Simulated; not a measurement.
# ScAu, PBE: a self-consistent calculation at fixed positions

Program: an electronic-structure code (development build), plane waves with its own PAW datasets. The cell is a known structure type with other elements put in, then strained and with its atoms displaced. It was generated, and needn't be a real material.

## Input

Lengths are in Å, energies in eV and positions fractional. Keys for the starting density, mixing and convergence are left out.

```yaml
crystal:
  lattice:
    - [3.403829, -0.037908, 0.006325]
    - [-0.037908, 3.542201, -0.141537]
    - [0.006325, -0.141537, 3.25031]
  atoms:
    - { symbol: Sc, position: [0.407833, 0.529559, 0.474508] }
    - { symbol: Au, position: [0.902819, 0.924999, 0.942419] }
kpoints:
  mp_grid: { grid: [5, 5, 6], shift: [0.0, 0.5, 0.5] }
magnetization:
  spin_polarized: false
scf:
  occupations: { method: fermi_dirac }
  lower_state_search: "off"
hamiltonian:
  pseudopotentials: { kind: paw }
  xc: pbe
basis:
  ecutwfc: 420
```

## Result

- Free energy: -15286.4648 eV per cell, -7643.2324 eV per atom (its zero depends on the PAW datasets)
- Energy extrapolated to zero smearing: -15286.4405 eV per cell
- Valence electrons: 30
- k-points at the start of the run: 75
- Spin: not polarised

Electrons near each atom are the smooth valence density's integral over a sphere (radii in Å: Sc 1.40, Au 1.40). The spheres may overlap, only waves up to 11 Å⁻¹ are summed, and the values aren't ionic charges.

| Atom | Electrons |
|---|---|
| Sc 1 | 9.62 |
| Au 2 | 17.97 |

Long-wave Fourier components of the smooth valence density, as its integral over the cell times exp(-iG·r), in electrons:

| h k l | d, Å | Re | Im |
|---|---|---|---|
| 0 1 0 | 3.532 | 4.83 | 7.43 |
| 1 0 0 | 3.403 | 4.79 | 3.63 |
| 0 0 1 | 3.242 | 5.08 | 3.39 |
| 0 1 -1 | 2.494 | 14.5 | -0.74 |
| 1 -1 0 | 2.478 | 13.2 | 4.94 |
| 1 1 0 | 2.425 | 9.07 | 10.2 |
| 1 0 1 | 2.350 | 8.68 | 10.7 |
| 1 0 -1 | 2.345 | 13.1 | 4.19 |
| 0 1 1 | 2.295 | 10.6 | 6.28 |
| 1 -1 1 | 2.028 | 3.71 | 0.07 |
| 1 1 -1 | 1.996 | 1.21 | 3.61 |
| 1 -1 -1 | 1.914 | 3.08 | -3.61 |
| 1 1 1 | 1.892 | -2.43 | 4.23 |
| 0 2 0 | 1.766 | 6.33 | 3.28 |

This state isn't known to be the ground state.
